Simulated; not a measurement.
# K4Os2Br12, r2SCAN: a self-consistent calculation at fixed positions

Program: an electronic-structure code (development build), plane waves with its own PAW datasets. The cell is disordered. It was generated, and needn't be a real material. It carries a charge of +1 e.

## Input

Lengths are in Å, energies in eV and positions fractional. Keys for the starting density, mixing and convergence are left out.

```yaml
crystal:
  lattice:
    - [7.734164, -2.152966, -0.288455]
    - [1.423842, 9.439759, 2.72498]
    - [0.368514, -0.345204, 8.085951]
  atoms:
    - { symbol: K, position: [0.663403, 0.043272, 0.703598] }
    - { symbol: K, position: [0.723799, 0.736724, 0.33309] }
    - { symbol: K, position: [0.375899, 0.69555, 0.983159] }
    - { symbol: K, position: [0.113484, 0.513648, 0.431532] }
    - { symbol: Os, position: [0.065225, 0.908651, 0.780469] }
    - { symbol: Os, position: [0.347211, 0.824485, 0.524793] }
    - { symbol: Br, position: [0.403929, 0.364172, 0.229] }
    - { symbol: Br, position: [0.226745, 0.115094, 0.454595] }
    - { symbol: Br, position: [0.125368, 0.923089, 0.220691] }
    - { symbol: Br, position: [0.867625, 0.094101, 0.278412] }
    - { symbol: Br, position: [0.734607, 0.333681, 0.35676] }
    - { symbol: Br, position: [0.470212, 0.267904, 0.924698] }
    - { symbol: Br, position: [0.801, 0.65337, 0.942409] }
    - { symbol: Br, position: [0.500044, 0.425417, 0.573213] }
    - { symbol: Br, position: [0.489125, 0.006149, 0.172126] }
    - { symbol: Br, position: [0.985768, 0.389357, 0.072977] }
    - { symbol: Br, position: [0.143591, 0.224752, 0.771514] }
    - { symbol: Br, position: [0.80715, 0.37591, 0.76297] }
kpoints:
  mp_grid: { grid: [3, 2, 3], shift: [0.0, 0.5, 0.0] }
magnetization:
  spin_polarized: false
scf:
  occupations: { method: gaussian, width: 0.2556 }
  lower_state_search: "off"
hamiltonian:
  pseudopotentials: { kind: paw }
  xc: r2scan
total_charge: 1
basis:
  ecutwfc: 500
```

## Result

- Free energy: -62475.3795 eV per cell, -3470.8544 eV per atom (its zero depends on the PAW datasets)
- Energy extrapolated to zero smearing: -62474.9826 eV per cell
- Valence electrons: 151
- k-points at the start of the run: 9
- Spin: not polarised

Electrons near each atom are the smooth valence density's integral over a sphere (radii in Å: K 1.40, Os 1.40, Br 1.40). The spheres may overlap, only waves up to 11 Å⁻¹ are summed, and the values aren't ionic charges.

| Atom | Electrons |
|---|---|
| K 1 | 7.78 |
| K 2 | 7.79 |
| K 3 | 7.78 |
| K 4 | 7.79 |
| Os 5 | 14.05 |
| Os 6 | 14.14 |
| Br 7 | 5.93 |
| Br 8 | 5.87 |
| Br 9 | 5.89 |
| Br 10 | 5.89 |
| Br 11 | 5.90 |
| Br 12 | 5.87 |
| Br 13 | 5.93 |
| Br 14 | 5.91 |
| Br 15 | 5.93 |
| Br 16 | 5.89 |
| Br 17 | 5.87 |
| Br 18 | 5.90 |

Long-wave Fourier components of the smooth valence density, as the integral over the cell of the density times exp(-iG·r), in electrons:

| h k l | d, Å | Re | Im |
|---|---|---|---|
| 0 1 0 | 9.549 | 11.8 | 1.40 |
| 1 0 0 | 7.958 | -0.49 | -11.3 |
| 0 0 1 | 7.854 | -10.5 | 1.81 |
| 0 1 1 | 6.957 | -6.24 | 4.66 |
| 1 -1 0 | 6.566 | -5.91 | -10.7 |
| 1 1 0 | 5.743 | 13.6 | -10.9 |
| 1 0 1 | 5.740 | 8.56 | 14.0 |
| 1 0 -1 | 5.451 | 1.89 | 1.56 |
| 0 1 -1 | 5.448 | -3.29 | -10.6 |
| 1 -1 -1 | 5.380 | -0.21 | -4.79 |
| 1 1 1 | 5.106 | -4.29 | 17.3 |
| 0 2 0 | 4.775 | -1.91 | 23.5 |
| 1 -1 1 | 4.753 | 15.7 | -2.41 |
| 0 2 1 | 4.611 | -12.3 | -8.91 |

This state isn't known to be the ground state.
